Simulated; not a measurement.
# Ce4Cl2N6C2, PBE: a self-consistent calculation at fixed positions

Program: an electronic-structure code (development build), plane waves with its own PAW datasets. The cell is a slab in vacuum. It was generated, and needn't be a real material.

## Input

Lengths are in Å, energies in eV and positions fractional. Keys for the starting density, mixing and convergence are left out.

```yaml
crystal:
  lattice:
    - [8.36145, 0.0, 0.0]
    - [2.475657, 7.692941, 0.0]
    - [0.0, 0.0, 11.660787]
  atoms:
    - { symbol: Ce, position: [0.377311, 0.347936, 0.082383] }
    - { symbol: Ce, position: [0.656417, 0.624113, 0.087907] }
    - { symbol: Ce, position: [0.22778, 0.788918, 0.249572] }
    - { symbol: Ce, position: [0.781045, 0.20036, 0.26066] }
    - { symbol: Cl, position: [0.113562, 0.10528, 0.083342] }
    - { symbol: Cl, position: [0.875385, 0.87885, 0.074918] }
    - { symbol: "N", position: [0.359181, 0.632602, 0.080732] }
    - { symbol: "N", position: [0.660034, 0.343217, 0.094216] }
    - { symbol: "N", position: [0.491383, 0.161914, 0.242088] }
    - { symbol: "N", position: [0.516572, 0.829147, 0.263785] }
    - { symbol: "N", position: [0.149043, 0.470663, 0.248471] }
    - { symbol: "N", position: [0.857337, 0.495216, 0.261534] }
    - { symbol: C, position: [0.504416, 0.976366, 0.256211] }
    - { symbol: C, position: [0.005627, 0.472726, 0.263803] }
kpoints:
  mp_grid: { grid: [3, 3, 1], shift: [0.5, 0.0, 0.0] }
magnetization:
  spin_polarized: false
scf:
  occupations: { method: fermi_dirac }
  lower_state_search: "off"
hamiltonian:
  pseudopotentials: { kind: paw }
  xc: pbe
basis:
  ecutwfc: 420
```

## Result

- Free energy: -31275.6892 eV per cell, -2233.9778 eV per atom (its zero depends on the PAW datasets)
- Energy extrapolated to zero smearing: -31275.0881 eV per cell
- Valence electrons: 100
- k-points at the start of the run: 5
- Spin: not polarised

Electrons near each atom are the smooth valence density's integral over a sphere (radii in Å: Ce 1.40, Cl 1.28, N 1.02, C 1.06). The spheres may overlap, only waves up to 11 Å⁻¹ are summed, and the values aren't ionic charges.

| Atom | Electrons |
|---|---|
| Ce 1 | 9.39 |
| Ce 2 | 9.34 |
| Ce 3 | 9.26 |
| Ce 4 | 9.30 |
| Cl 5 | 6.16 |
| Cl 6 | 6.16 |
| N 7 | 4.69 |
| N 8 | 4.75 |
| N 9 | 4.88 |
| N 10 | 5.41 |
| N 11 | 5.30 |
| N 12 | 5.36 |
| C 13 | 4.81 |
| C 14 | 5.44 |

Long-wave Fourier components of the smooth valence density, as its integral over the cell times exp(-iG·r), in electrons:

| h k l | d, Å | Re | Im |
|---|---|---|---|
| 0 0 1 | 11.661 | 37.9 | -72.4 |
| 1 0 0 | 7.960 | -9.32 | 2.00 |
| 0 1 0 | 7.693 | -8.41 | -1.95 |
| 1 1 0 | 6.641 | 8.10 | -0.93 |
| 1 0 1 | 6.574 | -6.08 | 5.78 |
| 1 0 -1 | 6.574 | -8.60 | -4.87 |
| 0 1 1 | 6.421 | -8.50 | 3.94 |
| 0 1 -1 | 6.421 | -5.07 | -5.14 |
| 0 0 2 | 5.830 | -23.5 | -31.4 |
| 1 1 1 | 5.771 | 5.77 | -1.91 |
| 1 1 -1 | 5.771 | 8.98 | 4.75 |
| 1 -1 0 | 4.840 | -4.81 | -0.03 |
| 1 0 2 | 4.704 | -1.99 | 7.65 |
| 1 0 -2 | 4.704 | -2.00 | -7.09 |

This state isn't known to be the ground state.
